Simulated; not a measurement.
# Al2LuGe2, r2SCAN: a self-consistent calculation at fixed positions

Program: an electronic-structure code (development build), plane waves with its own PAW datasets. The cell is disordered. It was generated, and needn't be a real material.

## Input

Lengths are in Å, energies in eV and positions fractional. Keys for the starting density, mixing and convergence are left out.

```yaml
crystal:
  lattice:
    - [4.71512, 0.358969, 0.072683]
    - [-0.137959, 5.763647, -0.045564]
    - [0.380523, 0.13474, 4.011271]
  atoms:
    - { symbol: Al, position: [0.786889, 0.879925, 0.836313] }
    - { symbol: Al, position: [0.261955, 0.620131, 0.893929] }
    - { symbol: Lu, position: [0.312205, 0.008896, 0.382392] }
    - { symbol: Ge, position: [0.691312, 0.331028, 0.968439] }
    - { symbol: Ge, position: [0.976228, 0.473, 0.431245] }
kpoints:
  mp_grid: { grid: [4, 3, 5], shift: [0.5, 0.5, 0.0] }
magnetization:
  spin_polarized: false
scf:
  occupations: { method: fermi_dirac }
  lower_state_search: "off"
hamiltonian:
  pseudopotentials: { kind: paw }
  xc: r2scan
basis:
  ecutwfc: 500
```

## Result

- Free energy: -24429.7207 eV per cell, -4885.9441 eV per atom (its zero depends on the PAW datasets)
- Energy extrapolated to zero smearing: -24429.6729 eV per cell
- Valence electrons: 59
- k-points at the start of the run: 30
- Spin: not polarised

Electrons near each atom are the smooth valence density's integral over a sphere (radii in Å: Al 1.40, Lu 1.40, Ge 1.40). The spheres may overlap, only waves up to 11 Å⁻¹ are summed, and the values aren't ionic charges.

| Atom | Electrons |
|---|---|
| Al 1 | 2.01 |
| Al 2 | 2.15 |
| Lu 3 | 22.78 |
| Ge 4 | 12.97 |
| Ge 5 | 13.04 |

Long-wave Fourier components of the smooth valence density, as its integral over the cell times exp(-iG·r), in electrons:

| h k l | d, Å | Re | Im |
|---|---|---|---|
| 0 1 0 | 5.757 | 3.71 | -11.5 |
| 1 0 0 | 4.694 | -0.30 | -6.58 |
| 0 0 1 | 4.006 | -12.2 | -14.0 |
| 1 1 0 | 3.730 | -7.55 | -20.6 |
| 1 -1 0 | 3.553 | -23.3 | -24.4 |
| 0 1 1 | 3.316 | -9.57 | -14.5 |
| 0 1 -1 | 3.261 | -8.70 | 2.89 |
| 1 0 1 | 3.229 | -20.1 | 19.6 |
| 1 0 -1 | 2.893 | 4.42 | 18.9 |
| 0 2 0 | 2.878 | 20.6 | 9.43 |
| 1 1 1 | 2.876 | 11.3 | 23.4 |
| 1 -1 1 | 2.760 | -2.68 | 10.9 |
| 1 1 -1 | 2.603 | 31.9 | 2.05 |
| 1 -1 -1 | 2.566 | 14.7 | -1.88 |

This state isn't known to be the ground state.
